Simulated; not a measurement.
# DyPd2Al3, PBE: a self-consistent calculation at fixed positions

Program: an electronic-structure code (development build), plane waves with its own PAW datasets. The cell is a known structure type with other elements put in, then strained and with its atoms displaced. It was generated, and needn't be a real material.

## Input

Lengths are in Å, energies in eV and positions fractional. Keys for the starting density, mixing and convergence are left out.

```yaml
crystal:
  lattice:
    - [5.305489, -0.005786, -0.000509]
    - [-2.657755, 4.589542, 0.002639]
    - [-0.000396, 0.002142, 4.126235]
  atoms:
    - { symbol: Dy, position: [0.991771, 0.01489, 0.965376] }
    - { symbol: Pd, position: [0.37139, 0.720911, 0.982657] }
    - { symbol: Pd, position: [0.648728, 0.343203, 0.946252] }
    - { symbol: Al, position: [0.434596, 0.971366, 0.490907] }
    - { symbol: Al, position: [0.518238, 0.549607, 0.500727] }
    - { symbol: Al, position: [0.982264, 0.524901, 0.466025] }
kpoints:
  mp_grid: { grid: [4, 4, 4], shift: [0.0, 0.0, 0.5] }
magnetization:
  spin_polarized: false
scf:
  occupations: { method: fermi_dirac }
  lower_state_search: "off"
hamiltonian:
  pseudopotentials: { kind: paw }
  xc: pbe
basis:
  ecutwfc: 420
```

## Result

- Free energy: -26163.8154 eV per cell, -4360.6359 eV per atom (its zero depends on the PAW datasets)
- Energy extrapolated to zero smearing: -26163.4114 eV per cell
- Valence electrons: 65
- k-points at the start of the run: 32
- Spin: not polarised

Electrons near each atom are the smooth valence density's integral over a sphere (radii in Å: Dy 1.40, Pd 1.40, Al 1.40). The spheres may overlap, only waves up to 11 Å⁻¹ are summed, and the values aren't ionic charges.

| Atom | Electrons |
|---|---|
| Dy 1 | 17.93 |
| Pd 2 | 17.67 |
| Pd 3 | 17.56 |
| Al 4 | 2.66 |
| Al 5 | 2.53 |
| Al 6 | 2.41 |

Long-wave Fourier components of the smooth valence density, as its integral over the cell times exp(-iG·r), in electrons:

| h k l | d, Å | Re | Im |
|---|---|---|---|
| 1 -1 0 | 4.597 | 0.62 | -0.08 |
| 1 0 0 | 4.588 | -4.48 | 1.76 |
| 0 1 0 | 4.587 | 3.59 | 1.79 |
| 0 0 1 | 4.126 | 38.6 | 9.24 |
| 1 -1 -1 | 3.072 | 0.02 | 0.25 |
| 1 -1 1 | 3.070 | 4.48 | 1.84 |
| 0 1 1 | 3.069 | 7.03 | 1.09 |
| 1 0 1 | 3.069 | -4.12 | 0.68 |
| 1 0 -1 | 3.067 | 0.68 | 1.84 |
| 0 1 -1 | 3.066 | 2.39 | 0.25 |
| 2 -1 0 | 2.653 | 31.3 | 3.78 |
| 1 -2 0 | 2.652 | 30.5 | 9.65 |
| 1 1 0 | 2.647 | 30.3 | -5.94 |
| 2 -2 0 | 2.299 | 0.05 | 0.15 |

This state isn't known to be the ground state.
